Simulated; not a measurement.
# As2Ti2Yb, a composed functional: a self-consistent calculation at fixed positions

Program: an electronic-structure code (development build), plane waves with its own PAW datasets. The cell is a known structure type with other elements put in, at an estimated volume. It was generated, and needn't be a real material.

## Input

Lengths are in Å, energies in eV and positions fractional. Keys for the starting density, mixing and convergence are left out.

```yaml
crystal:
  lattice:
    - [2.15436113, 3.73145978, 0.0]
    - [-2.15436113, 3.73145978, 0.0]
    - [0.0, 0.0, 7.1003182]
  atoms:
    - { symbol: As, position: [0.3333, 0.3334, 0.26] }
    - { symbol: As, position: [0.6667, 0.6666, 0.74] }
    - { symbol: Ti, position: [0.3333, 0.3334, 0.62], spin: 1.0 }
    - { symbol: Ti, position: [0.6667, 0.6666, 0.38], spin: 1.0 }
    - { symbol: Yb, position: [0.0, 0.0, 0.0], spin: 1.0 }
kpoints:
  mp_grid: { grid: [5, 5, 3], shift: [0, 0, 0] }
magnetization:
  spin_polarized: true
scf:
  occupations: { method: fermi_dirac }
hamiltonian:
  pseudopotentials: { kind: paw }
  xc:
    exchange: hjs_pbesol
    correlation: pbesol
    exx: { coeff: 0.194, omega: 0.242 }
basis:
  ecutwfc: 420
```

## Result

- Free energy: -28308.9309 eV per cell, -5661.7862 eV per atom (its zero depends on the PAW datasets)
- Energy extrapolated to zero smearing: -28308.8948 eV per cell
- Valence electrons: 78
- k-points at the start of the run: 24
- Spin: collinear
- Total spin moment of the cell: about 2.6 μB

Electrons near each atom are the smooth valence density's integral over a sphere (radii in Å: As 1.40, Ti 1.40, Yb 1.40). The spheres may overlap, only waves up to 11 Å⁻¹ are summed, and the values aren't ionic charges. The spin moments are the program's own, from other spheres that don't overlap.

| Atom | Electrons | Spin moment, μB |
|---|---|---|
| As 1 | 14.30 | -0.06 |
| As 2 | 14.30 | -0.06 |
| Ti 3 | 10.82 | 0.92 |
| Ti 4 | 10.82 | 0.92 |
| Yb 5 | 22.04 | 0.03 |

Long-wave Fourier components of the smooth valence density, as its integral over the cell times exp(-iG·r), in electrons:

| h k l | d, Å | Re | Im |
|---|---|---|---|
| 0 0 1 | 7.100 | 4.60 | 0.00 |
| 0 1 0 | 3.732 | -1.47 | 0.00 |
| 1 1 0 | 3.732 | -1.45 | 0.00 |
| 1 0 0 | 3.732 | -1.45 | 0.00 |
| 0 0 2 | 3.550 | -3.01 | 0.00 |
| 0 1 1 | 3.303 | 14.4 | 0.00 |
| 0 1 -1 | 3.303 | 33.1 | 0.00 |
| 1 0 1 | 3.303 | 14.4 | 0.00 |
| 1 0 -1 | 3.303 | 33.1 | 0.00 |
| 1 1 1 | 3.303 | 33.1 | 0.00 |
| 1 1 -1 | 3.303 | 14.4 | 0.00 |
| 0 1 2 | 2.572 | 14.6 | 0.00 |
| 0 1 -2 | 2.572 | 32.5 | 0.00 |
| 1 0 2 | 2.572 | 14.6 | 0.00 |

This state isn't known to be the ground state.
